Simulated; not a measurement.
# Ir2Mo2, LDA with spin-orbit coupling: a self-consistent calculation at fixed positions

Program: an electronic-structure code (development build), plane waves with its own PAW datasets. The cell is strained, with displaced atoms. It was generated, and needn't be a real material.

## Input

Lengths are in Å, energies in eV and positions fractional. Keys for the starting density, mixing and convergence are left out.

```yaml
crystal:
  lattice:
    - [4.353093, 0.002396, -0.039068]
    - [0.001488, 2.736737, -0.026247]
    - [-0.042375, -0.045818, 4.806629]
  atoms:
    - { symbol: Ir, position: [0.229599, 0.48745, 0.678129] }
    - { symbol: Ir, position: [0.760936, 0.490163, 0.352174] }
    - { symbol: Mo, position: [0.248645, 0.019091, 0.162609] }
    - { symbol: Mo, position: [0.762003, 0.996702, 0.819399] }
kpoints:
  mp_grid: { grid: [4, 7, 4], shift: [0.0, 0.5, 0.5] }
magnetization:
  noncollinear: true
  spin_orbit: true
scf:
  occupations: { method: fermi_dirac }
hamiltonian:
  pseudopotentials: { kind: paw_fr }
  xc: lda
basis:
  ecutwfc: 420
```

## Result

- Free energy: -33077.0058 eV per cell, -8269.2515 eV per atom (its zero depends on the PAW datasets)
- Energy extrapolated to zero smearing: -33076.9549 eV per cell
- Valence electrons: 62
- k-points at the start of the run: 56
- Spin: spinor wavefunctions, with every site's spin moment under 0.01 μB

Electrons near each atom are the smooth valence density's integral over a sphere (radii in Å: Ir 1.40, Mo 1.40). The spheres may overlap, only waves up to 11 Å⁻¹ are summed, and the values aren't ionic charges.

| Atom | Electrons |
|---|---|
| Ir 1 | 16.43 |
| Ir 2 | 16.36 |
| Mo 3 | 12.98 |
| Mo 4 | 13.12 |

Long-wave Fourier components of the smooth valence density, as its integral over the cell times exp(-iG·r), in electrons:

| h k l | d, Å | Re | Im |
|---|---|---|---|
| 0 0 1 | 4.805 | -3.78 | 1.93 |
| 1 0 0 | 4.353 | 3.45 | 0.06 |
| 1 0 -1 | 3.255 | -4.13 | -3.80 |
| 1 0 1 | 3.198 | 2.67 | -1.45 |
| 0 1 0 | 2.736 | -4.10 | -1.97 |
| 0 0 2 | 2.403 | -13.3 | 0.60 |
| 0 1 -1 | 2.398 | 13.8 | 0.61 |
| 0 1 1 | 2.359 | 12.4 | -0.16 |
| 1 1 0 | 2.317 | -1.85 | -0.11 |
| 1 -1 0 | 2.316 | -0.04 | 0.10 |
| 2 0 0 | 2.176 | -22.7 | -0.10 |
| 1 0 -2 | 2.119 | 17.9 | 1.15 |
| 1 1 -1 | 2.109 | 19.2 | 1.04 |
| 1 -1 1 | 2.092 | -17.4 | 0.78 |

This state isn't known to be the ground state.
